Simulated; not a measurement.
# Cs2F6Co, PBE: a self-consistent calculation at fixed positions

Program: an electronic-structure code (development build), plane waves with its own PAW datasets. The cell matches entry 1532033 of the Crystallography Open Database, at 1.004 times its volume per atom.

## Input

Lengths are in Å, energies in eV and positions fractional. Keys for the starting density, mixing and convergence are left out.

```yaml
crystal:
  lattice:
    - [0.0, 4.462692, 4.462692]
    - [4.462692, 0.0, 4.462692]
    - [4.462692, 4.462692, 0.0]
  atoms:
    - { symbol: Cs, position: [0.25, 0.25, 0.25] }
    - { symbol: Cs, position: [0.75, 0.75, 0.75] }
    - { symbol: F, position: [0.805, 0.195, 0.195] }
    - { symbol: F, position: [0.195, 0.805, 0.195] }
    - { symbol: F, position: [0.195, 0.805, 0.805] }
    - { symbol: F, position: [0.805, 0.195, 0.805] }
    - { symbol: F, position: [0.195, 0.195, 0.805] }
    - { symbol: F, position: [0.805, 0.805, 0.195] }
    - { symbol: Co, position: [0.0, 0.0, 0.0] }
kpoints:
  mp_grid: { grid: [4, 4, 4], shift: [0.0, 0.0, 0.0] }
magnetization:
  spin_polarized: false
scf:
  occupations: { method: fermi_dirac }
  lower_state_search: "off"
hamiltonian:
  pseudopotentials: { kind: paw }
  xc: pbe
basis:
  ecutwfc: 420
```

## Result

- Free energy: -21321.7617 eV per cell, -2369.0846 eV per atom (its zero depends on the PAW datasets)
- Energy extrapolated to zero smearing: -21321.6288 eV per cell
- Valence electrons: 77
- k-points at the start of the run: 8
- Spin: not polarised

Electrons near each atom are the smooth valence density's integral over a sphere (radii in Å: Cs 1.40, F 0.96, Co 1.39). The spheres may overlap, only waves up to 11 Å⁻¹ are summed, and the values aren't ionic charges.

| Atom | Electrons |
|---|---|
| Cs 1 | 6.66 |
| Cs 2 | 6.66 |
| F 3 | 6.72 |
| F 4 | 6.72 |
| F 5 | 6.72 |
| F 6 | 6.72 |
| F 7 | 6.72 |
| F 8 | 6.72 |
| Co 9 | 19.81 |

Long-wave Fourier components of the smooth valence density, as its integral over the cell times exp(-iG·r), in electrons:

| h k l | d, Å | Re | Im |
|---|---|---|---|
| 0 0 1 | 5.153 | 28.0 | 0.00 |
| 0 1 0 | 5.153 | 28.0 | 0.00 |
| 1 0 0 | 5.153 | 28.0 | 0.00 |
| 1 1 1 | 5.153 | 28.0 | 0.00 |
| 0 1 1 | 4.463 | 19.3 | 0.00 |
| 1 0 1 | 4.463 | 19.3 | 0.00 |
| 1 1 0 | 4.463 | 19.3 | 0.00 |
| 0 1 -1 | 3.156 | 13.1 | 0.00 |
| 1 0 -1 | 3.156 | 13.1 | 0.00 |
| 1 1 2 | 3.156 | 13.1 | 0.00 |
| 1 2 1 | 3.156 | 13.1 | 0.00 |
| 1 -1 0 | 3.156 | 13.1 | 0.00 |
| 2 1 1 | 3.156 | 13.1 | 0.00 |
| 0 1 2 | 2.691 | 9.67 | 0.00 |

This state isn't known to be the ground state.
